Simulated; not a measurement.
# Ge2Cl6Rb2, r2SCAN: a self-consistent calculation at fixed positions

Program: an electronic-structure code (development build), plane waves with its own PAW datasets. The cell is a slab in vacuum. It was generated, and needn't be a real material.

## Input

Lengths are in Å, energies in eV and positions fractional. Keys for the starting density, mixing and convergence are left out.

```yaml
crystal:
  lattice:
    - [12.019192, 0.0, 0.0]
    - [0.129501, -6.827601, 0.0]
    - [0.0, 0.0, 19.72592438]
  atoms:
    - { symbol: Ge, position: [0.947474, 0.252101, 0.49838841] }
    - { symbol: Ge, position: [0.85767, 0.71326, 0.43090503] }
    - { symbol: Cl, position: [0.763754, 0.251763, 0.56909497] }
    - { symbol: Cl, position: [0.598573, 0.740765, 0.52873637] }
    - { symbol: Cl, position: [0.06775, 0.979409, 0.54278459] }
    - { symbol: Cl, position: [0.390488, 0.546775, 0.54987402] }
    - { symbol: Cl, position: [0.380658, 0.966784, 0.55323254] }
    - { symbol: Cl, position: [0.063267, 0.5024, 0.5527123] }
    - { symbol: Rb, position: [0.545607, 0.23268, 0.47118383] }
    - { symbol: Rb, position: [0.221586, 0.715991, 0.44045096] }
kpoints:
  mp_grid: { grid: [2, 3, 1], shift: [0.5, 0.5, 0.0] }
magnetization:
  spin_polarized: false
scf:
  occupations: { method: fermi_dirac }
  lower_state_search: "off"
hamiltonian:
  pseudopotentials: { kind: paw }
  xc: r2scan
efield:
  axis: 3
  dipole_correction: true
basis:
  ecutwfc: 500
```

## Result

- Free energy: -21666.9237 eV per cell, -2166.6924 eV per atom (its zero depends on the PAW datasets)
- Energy extrapolated to zero smearing: -21666.7672 eV per cell
- Valence electrons: 88
- k-points at the start of the run: 3
- Spin: not polarised

Electrons near each atom are the smooth valence density's integral over a sphere (radii in Å: Ge 1.40, Cl 1.28, Rb 1.40). The spheres may overlap, only waves up to 11 Å⁻¹ are summed, and the values aren't ionic charges.

| Atom | Electrons |
|---|---|
| Ge 1 | 12.40 |
| Ge 2 | 12.19 |
| Cl 3 | 6.10 |
| Cl 4 | 5.99 |
| Cl 5 | 6.12 |
| Cl 6 | 6.05 |
| Cl 7 | 6.04 |
| Cl 8 | 6.13 |
| Rb 9 | 7.45 |
| Rb 10 | 7.45 |

Long-wave Fourier components of the smooth valence density, as its integral over the cell times exp(-iG·r), in electrons:

| h k l | d, Å | Re | Im |
|---|---|---|---|
| 0 0 1 | 19.726 | -82.5 | 2.44 |
| 1 0 0 | 12.017 | 11.9 | 5.50 |
| 1 0 1 | 10.263 | -8.22 | -8.20 |
| 1 0 -1 | 10.263 | -14.0 | -1.86 |
| 0 0 2 | 9.863 | 67.6 | -4.51 |
| 1 0 2 | 7.624 | 3.58 | 9.28 |
| 1 0 -2 | 7.624 | 14.1 | -1.65 |
| 0 1 0 | 6.828 | -4.11 | 3.50 |
| 0 0 3 | 6.575 | -47.0 | 5.92 |
| 0 1 1 | 6.452 | 10.1 | -0.92 |
| 0 1 -1 | 6.452 | -2.89 | -3.54 |
| 2 0 0 | 6.008 | 12.1 | 11.8 |
| 1 1 0 | 5.985 | 5.48 | -4.51 |
| 1 -1 0 | 5.889 | -10.6 | 1.81 |

This state isn't known to be the ground state.
